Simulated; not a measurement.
# Gd3AuIn3H2, a composed functional: a self-consistent calculation at fixed positions

Program: an electronic-structure code (development build), plane waves with its own PAW datasets. The cell is a known structure type with other elements put in, then strained and with its atoms displaced. It was generated, and needn't be a real material.

## Input

Lengths are in Å, energies in eV and positions fractional. Keys for the starting density, mixing and convergence are left out.

```yaml
crystal:
  lattice:
    - [7.220144, -0.022413, -0.039777]
    - [-3.629482, 6.36213, -0.007898]
    - [-0.024039, -0.019391, 4.317839]
  atoms:
    - { symbol: Gd, position: [0.425304, 0.994902, 0.51949] }
    - { symbol: Gd, position: [0.576197, 0.570997, 0.504406] }
    - { symbol: Gd, position: [0.003249, 0.418017, 0.505765] }
    - { symbol: Au, position: [0.005349, 0.99936, 0.495331] }
    - { symbol: In, position: [0.750971, 0.002489, 0.015767] }
    - { symbol: In, position: [0.246323, 0.245205, 0.002168] }
    - { symbol: In, position: [0.001448, 0.750974, 0.99903] }
    - { symbol: H, position: [0.341379, 0.659653, 0.968868] }
    - { symbol: H, position: [0.673782, 0.332711, 0.991868] }
kpoints:
  mp_grid: { grid: [3, 3, 4], shift: [0.5, 0.0, 0.5] }
magnetization:
  spin_polarized: false
scf:
  occupations: { method: fermi_dirac }
  lower_state_search: "off"
hamiltonian:
  pseudopotentials: { kind: paw }
  xc: { exchange: { rpw86: 0.24, pbe: 0.76 }, correlation: pbe }
basis:
  ecutwfc: 420
```

## Result

- Free energy: -58051.5259 eV per cell, -6450.1695 eV per atom (its zero depends on the PAW datasets)
- Energy extrapolated to zero smearing: -58050.2178 eV per cell
- Valence electrons: 114
- k-points at the start of the run: 18
- Spin: not polarised

Electrons near each atom are the smooth valence density's integral over a sphere (radii in Å: Gd 1.40, Au 1.40, In 1.40, H 0.66). The spheres may overlap, only waves up to 11 Å⁻¹ are summed, and the values aren't ionic charges.

| Atom | Electrons |
|---|---|
| Gd 1 | 15.83 |
| Gd 2 | 15.82 |
| Gd 3 | 15.83 |
| Au 4 | 18.02 |
| In 5 | 11.57 |
| In 6 | 11.58 |
| In 7 | 11.56 |
| H 8 | 0.52 |
| H 9 | 0.52 |

Long-wave Fourier components of the smooth valence density, as its integral over the cell times exp(-iG·r), in electrons:

| h k l | d, Å | Re | Im |
|---|---|---|---|
| 0 1 0 | 6.351 | 15.7 | -0.58 |
| 1 -1 0 | 6.293 | 15.3 | 0.19 |
| 1 0 0 | 6.260 | 15.5 | -0.82 |
| 0 0 1 | 4.317 | -24.1 | 1.28 |
| 1 -2 0 | 3.662 | -10.0 | -3.30 |
| 1 1 0 | 3.642 | -7.49 | -4.56 |
| 2 -1 0 | 3.610 | -7.17 | 3.07 |
| 0 1 -1 | 3.585 | 4.32 | 0.71 |
| 1 0 -1 | 3.578 | 2.64 | 2.12 |
| 1 -1 -1 | 3.569 | 2.29 | 1.73 |
| 0 1 1 | 3.556 | 3.76 | -0.45 |
| 1 -1 1 | 3.551 | 4.66 | -2.22 |
| 1 0 1 | 3.531 | 5.27 | -1.14 |
| 0 2 0 | 3.175 | 27.2 | 1.01 |

This state isn't known to be the ground state.
